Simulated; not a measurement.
# InSiTe3, r2SCAN: a self-consistent calculation at fixed positions

Program: an electronic-structure code (development build), plane waves with its own PAW datasets. The cell is strained, with displaced atoms. It was generated, and needn't be a real material.

## Input

Lengths are in Å, energies in eV and positions fractional. Keys for the starting density, mixing and convergence are left out.

```yaml
crystal:
  lattice:
    - [3.795615, 6.082557, -0.08774]
    - [-3.500379, 5.912102, -0.010622]
    - [-0.077764, -0.057265, 7.04866]
  atoms:
    - { symbol: In, position: [0.328355, 0.340817, 0.497076] }
    - { symbol: Si, position: [0.000442, 0.998468, 0.328136] }
    - { symbol: Te, position: [0.004588, 0.654448, 0.227076] }
    - { symbol: Te, position: [0.344038, 0.003188, 0.229914] }
    - { symbol: Te, position: [0.654682, 0.352474, 0.236179] }
kpoints:
  mp_grid: { grid: [3, 3, 3], shift: [0.0, 0.5, 0.5] }
magnetization:
  spin_polarized: false
scf:
  occupations: { method: gaussian, width: 0.0232 }
  lower_state_search: "off"
hamiltonian:
  pseudopotentials: { kind: paw }
  xc: r2scan
basis:
  ecutwfc: 500
```

## Result

- Free energy: -27233.7085 eV per cell, -5446.7417 eV per atom (its zero depends on the PAW datasets)
- Energy extrapolated to zero smearing: -27233.7067 eV per cell
- Valence electrons: 65
- k-points at the start of the run: 14
- Spin: not polarised

Electrons near each atom are the smooth valence density's integral over a sphere (radii in Å: In 1.40, Si 1.40, Te 1.40). The spheres may overlap, only waves up to 11 Å⁻¹ are summed, and the values aren't ionic charges.

| Atom | Electrons |
|---|---|
| In 1 | 11.31 |
| Si 2 | 3.10 |
| Te 3 | 14.08 |
| Te 4 | 14.03 |
| Te 5 | 14.00 |

Long-wave Fourier components of the smooth valence density, as the integral over the cell of the density times exp(-iG·r), in electrons:

| h k l | d, Å | Re | Im |
|---|---|---|---|
| 0 0 1 | 7.047 | -7.81 | -45.5 |
| 1 0 0 | 6.363 | -4.12 | -10.3 |
| 0 1 0 | 6.099 | -5.45 | -9.18 |
| 1 1 0 | 5.992 | -4.17 | 9.27 |
| 1 0 -1 | 4.787 | 4.64 | 8.80 |
| 1 0 1 | 4.661 | 3.55 | 7.98 |
| 0 1 1 | 4.634 | 4.24 | 9.06 |
| 1 1 -1 | 4.600 | 3.26 | -7.99 |
| 0 1 -1 | 4.590 | 4.43 | 8.69 |
| 1 1 1 | 4.530 | 2.93 | -8.91 |
| 1 -1 0 | 3.644 | -5.50 | -27.6 |
| 2 1 0 | 3.575 | -4.94 | 28.6 |
| 0 0 2 | 3.523 | -23.3 | -5.82 |
| 1 2 0 | 3.434 | -7.08 | -26.7 |

This state isn't known to be the ground state.
